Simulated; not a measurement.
# Y2Mn2In6, r2SCAN with spin-orbit coupling: a self-consistent calculation at fixed positions

Program: an electronic-structure code (development build), plane waves with its own PAW datasets. The cell is a known structure type with other elements put in, at an estimated volume. It was generated, and needn't be a real material.

## Input

Lengths are in Å, energies in eV and positions fractional. Keys for the starting density, mixing and convergence are left out.

```yaml
crystal:
  lattice:
    - [2.252899, 3.90215, 0.0]
    - [-4.505811, 0.0, 0.0]
    - [0.0, 0.0, 14.092334]
  atoms:
    - { symbol: "Y", position: [0.0, 0.0, 0.0] }
    - { symbol: "Y", position: [0.0, 0.0, 0.5] }
    - { symbol: Mn, position: [0.66667, 0.33334, 0.25] }
    - { symbol: Mn, position: [0.33333, 0.66667, 0.75] }
    - { symbol: In, position: [0.0, 0.0, 0.25] }
    - { symbol: In, position: [0.0, 0.0, 0.75] }
    - { symbol: In, position: [0.66667, 0.33334, 0.08707] }
    - { symbol: In, position: [0.33333, 0.66667, 0.58707] }
    - { symbol: In, position: [0.66667, 0.33334, 0.41293] }
    - { symbol: In, position: [0.33334, 0.66667, 0.91293] }
kpoints:
  mp_grid: { grid: [5, 5, 2], shift: [0.0, 0.0, 0.5] }
magnetization:
  noncollinear: true
  spin_orbit: true
scf:
  occupations: { method: cold, width: 0.1731 }
hamiltonian:
  pseudopotentials: { kind: paw_fr }
  xc: r2scan
basis:
  ecutwfc: 500
```

## Result

- Free energy: -49120.7588 eV per cell, -4912.0759 eV per atom (its zero depends on the PAW datasets)
- Energy extrapolated to zero smearing: -49120.7636 eV per cell
- Valence electrons: 130
- k-points at the start of the run: 5
- Spin: spinor wavefunctions, with every site's spin moment under 0.01 μB

Electrons near each atom are the smooth valence density's integral over a sphere (radii in Å: Y 1.40, Mn 1.40, In 1.40). The spheres may overlap, only waves up to 11 Å⁻¹ are summed, and the values aren't ionic charges.

| Atom | Electrons |
|---|---|
| Y 1 | 9.03 |
| Y 2 | 9.03 |
| Mn 3 | 14.78 |
| Mn 4 | 14.78 |
| In 5 | 11.57 |
| In 6 | 11.57 |
| In 7 | 11.79 |
| In 8 | 11.79 |
| In 9 | 11.79 |
| In 10 | 11.79 |

Long-wave Fourier components of the smooth valence density, as its integral over the cell times exp(-iG·r), in electrons:

| h k l | d, Å | Re | Im |
|---|---|---|---|
| 0 0 2 | 7.046 | -11.2 | 0.00 |
| 0 1 0 | 3.902 | 1.28 | 0.00 |
| 1 0 0 | 3.902 | 1.28 | 0.00 |
| 1 -1 0 | 3.902 | 1.28 | 0.00 |
| 0 1 1 | 3.761 | -36.5 | 0.00 |
| 0 1 -1 | 3.761 | 36.5 | 0.00 |
| 1 0 1 | 3.761 | 36.5 | 0.00 |
| 1 0 -1 | 3.761 | -36.5 | 0.00 |
| 1 -1 1 | 3.761 | -36.5 | 0.00 |
| 1 -1 -1 | 3.761 | 36.5 | 0.00 |
| 0 0 4 | 3.523 | 32.6 | 0.00 |
| 0 1 2 | 3.414 | -1.41 | 0.00 |
| 0 1 -2 | 3.414 | -1.41 | 0.00 |
| 1 0 2 | 3.414 | -1.41 | 0.00 |

A later search on this cell and these settings reached a lower state, so the state above isn't the ground state.
